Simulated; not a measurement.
# ScGe, HSE06 with spin-orbit coupling: a self-consistent calculation at fixed positions

Program: an electronic-structure code (development build), plane waves with its own PAW datasets. The cell is a known structure type with other elements put in, at an estimated volume. It was generated, and needn't be a real material.

## Input

Lengths are in Å, energies in eV and positions fractional. Keys for the starting density, mixing and convergence are left out.

```yaml
crystal:
  lattice:
    - [0.0, 2.733963, 2.733963]
    - [2.733963, 0.0, 2.733963]
    - [2.733963, 2.733963, 0.0]
  atoms:
    - { symbol: Sc, position: [0.0, 0.0, 0.0] }
    - { symbol: Ge, position: [0.5, 0.5, 0.5] }
kpoints:
  mp_grid: { grid: [3, 3, 3], shift: [0, 0, 0] }
magnetization:
  noncollinear: true
  spin_orbit: true
scf:
  occupations: { method: fermi_dirac }
hamiltonian:
  pseudopotentials: { kind: paw_fr }
  xc: hse06
basis:
  ecutwfc: 420
```

## Result

The hybrid ran on the mesh above. Its free energy and density were then corrected to a 6×6×6 mesh, by adding the change that a PBE run showed between the two meshes.

- Free energy: -6432.1780 eV per cell, -3216.0890 eV per atom (its zero depends on the PAW datasets)
- Valence electrons: 25
- k-points at the start of the run: 4
- Spin: spinor wavefunctions, with every site's spin moment under 0.01 μB

Electrons near each atom are the smooth valence density's integral over a sphere (radii in Å: Sc 1.40, Ge 1.40). The spheres may overlap, only waves up to 11 Å⁻¹ are summed, and the values aren't ionic charges.

| Atom | Electrons |
|---|---|
| Sc 1 | 9.51 |
| Ge 2 | 13.15 |

Long-wave Fourier components of the smooth valence density, as the integral over the cell of the density times exp(-iG·r), in electrons:

| h k l | d, Å | Re | Im |
|---|---|---|---|
| 0 0 1 | 3.157 | -3.46 | 0.00 |
| 0 1 0 | 3.157 | -3.46 | 0.00 |
| 1 0 0 | 3.157 | -3.46 | 0.00 |
| 1 1 1 | 3.157 | -3.46 | 0.00 |
| 0 1 1 | 2.734 | 14.9 | 0.00 |
| 1 0 1 | 2.734 | 14.9 | 0.00 |
| 1 1 0 | 2.734 | 14.9 | 0.00 |
| 0 1 -1 | 1.933 | 10.9 | 0.00 |
| 1 0 -1 | 1.933 | 10.9 | 0.00 |
| 1 1 2 | 1.933 | 10.9 | 0.00 |
| 1 2 1 | 1.933 | 10.9 | 0.00 |
| 1 -1 0 | 1.933 | 10.9 | 0.00 |
| 2 1 1 | 1.933 | 10.9 | 0.00 |
| 0 1 2 | 1.649 | -3.16 | 0.00 |

This state isn't known to be the ground state.
